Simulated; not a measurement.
# Au2Te4Pt6Lu2, PBE: a self-consistent calculation at fixed positions

Program: an electronic-structure code (development build), plane waves with its own PAW datasets. The cell is a stack of two films. It was generated, and needn't be a real material.

## Input

Lengths are in Å, energies in eV and positions fractional. Keys for the starting density, mixing and convergence are left out.

```yaml
crystal:
  lattice:
    - [5.557864, 0.0341, -0.014905]
    - [0.024818, 4.255065, 0.000962]
    - [-0.037686, 0.003164, 13.990932]
  atoms:
    - { symbol: Au, position: [0.693715, 0.550365, 0.130128] }
    - { symbol: Au, position: [0.675093, 0.00378, 0.391755] }
    - { symbol: Te, position: [0.392318, 0.092482, 0.051005] }
    - { symbol: Te, position: [0.387761, 0.541905, 0.313543] }
    - { symbol: Te, position: [0.970317, 0.011293, 0.216872] }
    - { symbol: Te, position: [0.956016, 0.495298, 0.47974] }
    - { symbol: Pt, position: [0.5984, 0.99213, 0.617057] }
    - { symbol: Pt, position: [0.090993, 0.958104, 0.832136] }
    - { symbol: Pt, position: [0.067606, 0.963628, 0.609894] }
    - { symbol: Pt, position: [0.583093, 0.935527, 0.838516] }
    - { symbol: Pt, position: [0.349381, 0.435332, 0.725117] }
    - { symbol: Pt, position: [0.849872, 0.478342, 0.935659] }
    - { symbol: Lu, position: [0.85083, 0.459897, 0.714669] }
    - { symbol: Lu, position: [0.32732, 0.492043, 0.918725] }
kpoints:
  mp_grid: { grid: [3, 4, 2], shift: [0.0, 0.0, 0.0] }
magnetization:
  spin_polarized: false
scf:
  occupations: { method: fermi_dirac }
  lower_state_search: "off"
hamiltonian:
  pseudopotentials: { kind: paw }
  xc: pbe
basis:
  ecutwfc: 420
```

## Result

- Free energy: -158824.9368 eV per cell, -11344.6383 eV per atom (its zero depends on the PAW datasets)
- Energy extrapolated to zero smearing: -158824.8074 eV per cell
- Valence electrons: 260
- k-points at the start of the run: 14
- Spin: not polarised

Electrons near each atom are the smooth valence density's integral over a sphere (radii in Å: Au 1.40, Te 1.40, Pt 1.40, Lu 1.40). The spheres may overlap, only waves up to 11 Å⁻¹ are summed, and the values aren't ionic charges.

| Atom | Electrons |
|---|---|
| Au 1 | 17.75 |
| Au 2 | 17.74 |
| Te 3 | 14.17 |
| Te 4 | 13.94 |
| Te 5 | 13.93 |
| Te 6 | 13.94 |
| Pt 7 | 16.85 |
| Pt 8 | 17.00 |
| Pt 9 | 16.92 |
| Pt 10 | 16.98 |
| Pt 11 | 16.92 |
| Pt 12 | 16.89 |
| Lu 13 | 23.02 |
| Lu 14 | 23.38 |

Long-wave Fourier components of the smooth valence density, as its integral over the cell times exp(-iG·r), in electrons:

| h k l | d, Å | Re | Im |
|---|---|---|---|
| 0 0 1 | 13.991 | 15.5 | 51.6 |
| 0 0 2 | 6.995 | -19.1 | 12.0 |
| 1 0 0 | 5.558 | -3.86 | 19.1 |
| 1 0 -1 | 5.175 | -28.6 | -26.9 |
| 1 0 1 | 5.155 | -6.97 | -7.78 |
| 0 0 3 | 4.664 | 6.99 | 6.89 |
| 1 0 -2 | 4.363 | -19.3 | 8.37 |
| 1 0 2 | 4.340 | 11.9 | -13.8 |
| 0 1 0 | 4.255 | -13.6 | -0.92 |
| 0 1 1 | 4.071 | -19.5 | -11.0 |
| 0 1 -1 | 4.070 | -28.1 | 5.67 |
| 0 1 2 | 3.636 | -7.51 | -14.2 |
| 0 1 -2 | 3.634 | 5.86 | 8.85 |
| 1 0 -3 | 3.582 | -44.7 | -21.5 |

This state isn't known to be the ground state.
